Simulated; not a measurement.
# La2S4, a composed functional: a self-consistent calculation at fixed positions

Program: an electronic-structure code (development build), plane waves with its own PAW datasets. The cell is a known structure type with other elements put in, at an estimated volume. It was generated, and needn't be a real material.

## Input

Lengths are in Å, energies in eV and positions fractional. Keys for the starting density, mixing and convergence are left out.

```yaml
crystal:
  lattice:
    - [0.0, 4.005679, 4.005679]
    - [4.005679, 0.0, 4.005679]
    - [4.005679, 4.005679, 0.0]
  atoms:
    - { symbol: La, position: [0.0, 0.0, 0.0] }
    - { symbol: La, position: [0.25, 0.25, 0.25] }
    - { symbol: S, position: [0.625, 0.625, 0.625] }
    - { symbol: S, position: [0.125, 0.625, 0.625] }
    - { symbol: S, position: [0.625, 0.625, 0.125] }
    - { symbol: S, position: [0.625, 0.125, 0.625] }
kpoints:
  mp_grid: { grid: [4, 4, 4], shift: [0.0, 0.0, 0.0] }
magnetization:
  spin_polarized: false
scf:
  occupations: { method: fermi_dirac, width: 0.017 }
  lower_state_search: "off"
hamiltonian:
  pseudopotentials: { kind: paw }
  xc: { exchange: rpbe, correlation: pbe }
basis:
  ecutwfc: 420
```

## Result

- Free energy: -16143.7690 eV per cell, -2690.6282 eV per atom (its zero depends on the PAW datasets)
- Energy extrapolated to zero smearing: -16143.7628 eV per cell
- Valence electrons: 46
- k-points at the start of the run: 8
- Spin: not polarised

Electrons near each atom are the smooth valence density's integral over a sphere (radii in Å: La 1.40, S 1.32). The spheres may overlap, only waves up to 11 Å⁻¹ are summed, and the values aren't ionic charges.

| Atom | Electrons |
|---|---|
| La 1 | 8.21 |
| La 2 | 8.21 |
| S 3 | 5.17 |
| S 4 | 5.17 |
| S 5 | 5.17 |
| S 6 | 5.17 |

Long-wave Fourier components of the smooth valence density, as its integral over the cell times exp(-iG·r), in electrons:

| h k l | d, Å | Re | Im |
|---|---|---|---|
| 0 0 1 | 4.625 | 0.74 | -0.74 |
| 0 1 0 | 4.625 | 0.74 | -0.74 |
| 1 0 0 | 4.625 | 0.74 | -0.74 |
| 1 1 1 | 4.625 | 0.74 | 0.74 |
| 0 1 -1 | 2.832 | 7.04 | 0.00 |
| 1 0 -1 | 2.832 | 7.04 | 0.00 |
| 1 1 2 | 2.832 | 7.04 | 0.00 |
| 1 2 1 | 2.832 | 7.04 | 0.00 |
| 1 -1 0 | 2.832 | 7.04 | 0.00 |
| 2 1 1 | 2.832 | 7.04 | 0.00 |
| 0 1 2 | 2.416 | 4.91 | 4.91 |
| 0 2 1 | 2.416 | 4.91 | 4.91 |
| 1 0 2 | 2.416 | 4.91 | 4.91 |
| 1 1 -1 | 2.416 | 4.91 | -4.91 |

This state isn't known to be the ground state.
